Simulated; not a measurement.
# O4H2Cr2, r2SCAN: a self-consistent calculation at fixed positions

Program: an electronic-structure code (development build), plane waves with its own PAW datasets. The cell is strained, with displaced atoms. It was generated, and needn't be a real material.

## Input

Lengths are in Å, energies in eV and positions fractional. Keys for the starting density, mixing and convergence are left out.

```yaml
crystal:
  lattice:
    - [4.875717, 0.094029, 0.11299]
    - [0.08359, 4.438018, -0.004595]
    - [0.068703, -0.003143, 2.962621]
  atoms:
    - { symbol: O, position: [0.619168, 0.995241, 0.012271] }
    - { symbol: O, position: [0.113787, 0.011387, 0.505758] }
    - { symbol: H, position: [0.485811, 0.179419, 0.001128] }
    - { symbol: H, position: [0.99539, 0.823733, 0.492779] }
    - { symbol: Cr, position: [0.996366, 0.254129, 0.001659] }
    - { symbol: Cr, position: [0.494372, 0.753409, 0.494015] }
    - { symbol: O, position: [0.30217, 0.486584, 0.997712] }
    - { symbol: O, position: [0.809618, 0.510754, 0.505675] }
kpoints:
  mp_grid: { grid: [4, 4, 6], shift: [0.0, 0.5, 0.0] }
magnetization:
  spin_polarized: false
scf:
  occupations: { method: fermi_dirac, width: 0.1057 }
  lower_state_search: "off"
hamiltonian:
  pseudopotentials: { kind: paw }
  xc: r2scan
basis:
  ecutwfc: 500
```

## Result

- Free energy: -9071.5786 eV per cell, -1133.9473 eV per atom (its zero depends on the PAW datasets)
- Energy extrapolated to zero smearing: -9071.4374 eV per cell
- Valence electrons: 54
- k-points at the start of the run: 48
- Spin: not polarised

Electrons near each atom are the smooth valence density's integral over a sphere (radii in Å: O 0.95, H 0.66, Cr 1.40). The spheres may overlap, only waves up to 11 Å⁻¹ are summed, and the values aren't ionic charges.

| Atom | Electrons |
|---|---|
| O 1 | 5.93 |
| O 2 | 5.95 |
| H 3 | 0.94 |
| H 4 | 0.91 |
| Cr 5 | 14.26 |
| Cr 6 | 14.09 |
| O 7 | 5.71 |
| O 8 | 5.73 |

Long-wave Fourier components of the smooth valence density, as the integral over the cell of the density times exp(-iG·r), in electrons:

| h k l | d, Å | Re | Im |
|---|---|---|---|
| 1 0 0 | 4.869 | 0.35 | -0.14 |
| 0 1 0 | 4.436 | 0.47 | -0.31 |
| 1 1 0 | 3.343 | -1.06 | -18.7 |
| 1 -1 0 | 3.218 | -0.09 | 18.7 |
| 0 0 1 | 2.960 | 0.00 | -0.43 |
| 1 0 1 | 2.583 | 7.37 | -1.18 |
| 1 0 -1 | 2.479 | 6.76 | -2.26 |
| 0 1 -1 | 2.466 | -0.62 | -16.7 |
| 0 1 1 | 2.458 | -0.14 | -17.4 |
| 2 0 0 | 2.435 | 11.8 | -1.74 |
| 1 1 1 | 2.249 | -3.34 | 11.5 |
| 0 2 0 | 2.218 | -1.37 | 0.54 |
| 1 -1 1 | 2.216 | -2.43 | 11.1 |
| 1 1 -1 | 2.185 | -3.20 | 10.7 |

This state isn't known to be the ground state. Spin polarisation was switched off, and a magnetic state may lie much lower.
